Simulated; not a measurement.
# RhLa2In8, PBE: a self-consistent calculation at fixed positions

Program: an electronic-structure code (development build), plane waves with its own PAW datasets. The cell is strained, with displaced atoms. It was generated, and needn't be a real material.

## Input

Lengths are in Å, energies in eV and positions fractional. Keys for the starting density, mixing and convergence are left out.

```yaml
crystal:
  lattice:
    - [4.657749, -0.004108, 0.01263]
    - [-0.004108, 4.622693, 0.002381]
    - [0.033186, 0.006257, 12.224265]
  atoms:
    - { symbol: Rh, position: [0.088804, 0.055676, 0.003402] }
    - { symbol: La, position: [0.987512, 0.001771, 0.326411] }
    - { symbol: La, position: [0.993605, 0.950832, 0.703902] }
    - { symbol: In, position: [0.519356, 0.041679, 0.505231] }
    - { symbol: In, position: [0.982957, 0.560674, 0.509519] }
    - { symbol: In, position: [0.581971, 0.092303, 0.104705] }
    - { symbol: In, position: [0.023266, 0.488862, 0.092559] }
    - { symbol: In, position: [0.550036, 0.978265, 0.861909] }
    - { symbol: In, position: [0.95099, 0.570246, 0.886557] }
    - { symbol: In, position: [0.508071, 0.563258, 0.263938] }
    - { symbol: In, position: [0.459766, 0.499323, 0.699606] }
kpoints:
  mp_grid: { grid: [4, 4, 2], shift: [0.5, 0.0, 0.5] }
magnetization:
  spin_polarized: false
scf:
  occupations: { method: fermi_dirac }
  lower_state_search: "off"
hamiltonian:
  pseudopotentials: { kind: paw }
  xc: pbe
basis:
  ecutwfc: 420
```

## Result

- Free energy: -63686.7060 eV per cell, -5789.7005 eV per atom (its zero depends on the PAW datasets)
- Energy extrapolated to zero smearing: -63686.6203 eV per cell
- Valence electrons: 143
- k-points at the start of the run: 16
- Spin: not polarised

Electrons near each atom are the smooth valence density's integral over a sphere (radii in Å: Rh 1.40, La 1.40, In 1.40). The spheres may overlap, only waves up to 11 Å⁻¹ are summed, and the values aren't ionic charges.

| Atom | Electrons |
|---|---|
| Rh 1 | 16.54 |
| La 2 | 8.29 |
| La 3 | 8.46 |
| In 4 | 11.49 |
| In 5 | 11.53 |
| In 6 | 11.63 |
| In 7 | 11.85 |
| In 8 | 11.68 |
| In 9 | 11.73 |
| In 10 | 11.51 |
| In 11 | 11.54 |

Long-wave Fourier components of the smooth valence density, as its integral over the cell times exp(-iG·r), in electrons:

| h k l | d, Å | Re | Im |
|---|---|---|---|
| 0 0 1 | 12.224 | 16.7 | 4.17 |
| 0 0 2 | 6.112 | 12.6 | -4.07 |
| 1 0 0 | 4.658 | 7.16 | 3.34 |
| 0 1 0 | 4.623 | 6.91 | 1.75 |
| 1 0 1 | 4.360 | 13.5 | -2.08 |
| 1 0 -1 | 4.345 | 12.2 | -2.46 |
| 0 1 1 | 4.325 | 3.60 | -6.07 |
| 0 1 -1 | 4.322 | 15.1 | -8.79 |
| 0 0 3 | 4.075 | -3.15 | -3.05 |
| 1 0 2 | 3.714 | 18.7 | 0.27 |
| 1 0 -2 | 3.695 | 26.8 | -6.71 |
| 0 1 2 | 3.689 | 5.87 | -2.20 |
| 0 1 -2 | 3.685 | 25.5 | -16.2 |
| 1 -1 0 | 3.284 | -8.83 | -4.15 |

This state isn't known to be the ground state.
